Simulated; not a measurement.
# SLu, a composed functional: a self-consistent calculation at fixed positions

Program: an electronic-structure code (development build), plane waves with its own PAW datasets. The cell matches entry 1538174 of the Crystallography Open Database, at 1.039 times its volume per atom.

## Input

Lengths are in Å, energies in eV and positions fractional. Keys for the starting density, mixing and convergence are left out.

```yaml
crystal:
  lattice:
    - [0.0, 2.69558, 2.69558]
    - [2.69558, 0.0, 2.69558]
    - [2.69558, 2.69558, 0.0]
  atoms:
    - { symbol: S, position: [0.5, 0.5, 0.5] }
    - { symbol: Lu, position: [0.0, 0.0, 0.0] }
kpoints:
  mp_grid: { grid: [4, 4, 4], shift: [0, 0, 0] }
magnetization:
  spin_polarized: false
scf:
  occupations: { method: fermi_dirac }
hamiltonian:
  pseudopotentials: { kind: paw }
  xc:
    exchange: hjs_pbesol
    correlation: pbesol
    exx: { coeff: 0.193, omega: 0.205 }
basis:
  ecutwfc: 420
```

## Result

The hybrid ran on the mesh above. Its free energy and density were then corrected to a 6×6×6 mesh, by adding the change that a PBEsol run showed between the two meshes.

- Free energy: -15528.7786 eV per cell, -7764.3893 eV per atom (its zero depends on the PAW datasets)
- Valence electrons: 31
- k-points at the start of the run: 8
- Spin: not polarised

Electrons near each atom are the smooth valence density's integral over a sphere (radii in Å: S 1.32, Lu 1.40). The spheres may overlap, only waves up to 11 Å⁻¹ are summed, and the values aren't ionic charges.

| Atom | Electrons |
|---|---|
| S 1 | 5.56 |
| Lu 2 | 22.99 |

Long-wave Fourier components of the smooth valence density, as its integral over the cell times exp(-iG·r), in electrons:

| h k l | d, Å | Re | Im |
|---|---|---|---|
| 0 0 1 | 3.113 | 14.7 | 0.00 |
| 0 1 0 | 3.113 | 14.7 | 0.00 |
| 1 0 0 | 3.113 | 14.7 | 0.00 |
| 1 1 1 | 3.113 | 14.7 | 0.00 |
| 0 1 1 | 2.696 | 18.2 | 0.00 |
| 1 0 1 | 2.696 | 18.2 | 0.00 |
| 1 1 0 | 2.696 | 18.2 | 0.00 |
| 0 1 -1 | 1.906 | 12.5 | 0.00 |
| 1 0 -1 | 1.906 | 12.5 | 0.00 |
| 1 1 2 | 1.906 | 12.5 | 0.00 |
| 1 2 1 | 1.906 | 12.5 | 0.00 |
| 1 -1 0 | 1.906 | 12.5 | 0.00 |
| 2 1 1 | 1.906 | 12.5 | 0.00 |
| 0 1 2 | 1.625 | 9.63 | 0.00 |

This state isn't known to be the ground state.
